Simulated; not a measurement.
# S4O8, r2SCAN: a self-consistent calculation at fixed positions

Program: an electronic-structure code (development build), plane waves with its own PAW datasets. The cell is a known structure type with other elements put in, at an estimated volume. It was generated, and needn't be a real material.

## Input

Lengths are in Å, energies in eV and positions fractional. Keys for the starting density, mixing and convergence are left out.

```yaml
crystal:
  lattice:
    - [4.373103, 0.0, 0.0]
    - [0.0, 4.373103, 0.0]
    - [0.0, 0.0, 6.925066]
  atoms:
    - { symbol: S, position: [0.03, 0.03, 0.0] }
    - { symbol: S, position: [0.47, 0.53, 0.25] }
    - { symbol: S, position: [0.97, 0.97, 0.5] }
    - { symbol: S, position: [0.53, 0.47, 0.75] }
    - { symbol: O, position: [0.177, 0.227, 0.217] }
    - { symbol: O, position: [0.273, 0.677, 0.467] }
    - { symbol: O, position: [0.823, 0.773, 0.717] }
    - { symbol: O, position: [0.727, 0.323, 0.967] }
    - { symbol: O, position: [0.677, 0.273, 0.533] }
    - { symbol: O, position: [0.773, 0.823, 0.283] }
    - { symbol: O, position: [0.323, 0.727, 0.033] }
    - { symbol: O, position: [0.227, 0.177, 0.783] }
kpoints:
  mp_grid: { grid: [4, 4, 3], shift: [0.5, 0.5, 0.0] }
magnetization:
  spin_polarized: false
scf:
  occupations: { method: fermi_dirac, width: 0.0259 }
  lower_state_search: "off"
hamiltonian:
  pseudopotentials: { kind: paw }
  xc: r2scan
basis:
  ecutwfc: 500
```

## Result

- Free energy: -8151.6257 eV per cell, -679.3021 eV per atom (its zero depends on the PAW datasets)
- Energy extrapolated to zero smearing: -8151.6257 eV per cell
- Valence electrons: 72
- k-points at the start of the run: 6
- Spin: not polarised

Electrons near each atom are the smooth valence density's integral over a sphere (radii in Å: S 1.32, O 0.95). The spheres may overlap, only waves up to 11 Å⁻¹ are summed, and the values aren't ionic charges.

| Atom | Electrons |
|---|---|
| S 1 | 5.63 |
| S 2 | 5.63 |
| S 3 | 5.63 |
| S 4 | 5.63 |
| O 5 | 5.64 |
| O 6 | 5.64 |
| O 7 | 5.64 |
| O 8 | 5.64 |
| O 9 | 5.64 |
| O 10 | 5.64 |
| O 11 | 5.64 |
| O 12 | 5.64 |

Long-wave Fourier components of the smooth valence density, as the integral over the cell of the density times exp(-iG·r), in electrons:

| h k l | d, Å | Re | Im |
|---|---|---|---|
| 0 1 1 | 3.698 | 3.94 | -3.94 |
| 0 1 -1 | 3.698 | -3.94 | -3.94 |
| 1 0 1 | 3.698 | -3.94 | -3.94 |
| 1 0 -1 | 3.698 | 3.94 | -3.94 |
| 1 1 0 | 3.092 | 11.3 | 0.00 |
| 1 -1 0 | 3.092 | 11.3 | 0.00 |
| 1 1 1 | 2.824 | 0.00 | -8.24 |
| 1 1 -1 | 2.824 | 0.00 | -8.24 |
| 1 -1 1 | 2.824 | 8.24 | 0.00 |
| 1 -1 -1 | 2.824 | -8.24 | 0.00 |
| 0 1 2 | 2.715 | -1.40 | 0.00 |
| 0 1 -2 | 2.715 | -1.40 | 0.00 |
| 1 0 2 | 2.715 | -1.40 | 0.00 |
| 1 0 -2 | 2.715 | -1.40 | 0.00 |

This state isn't known to be the ground state.
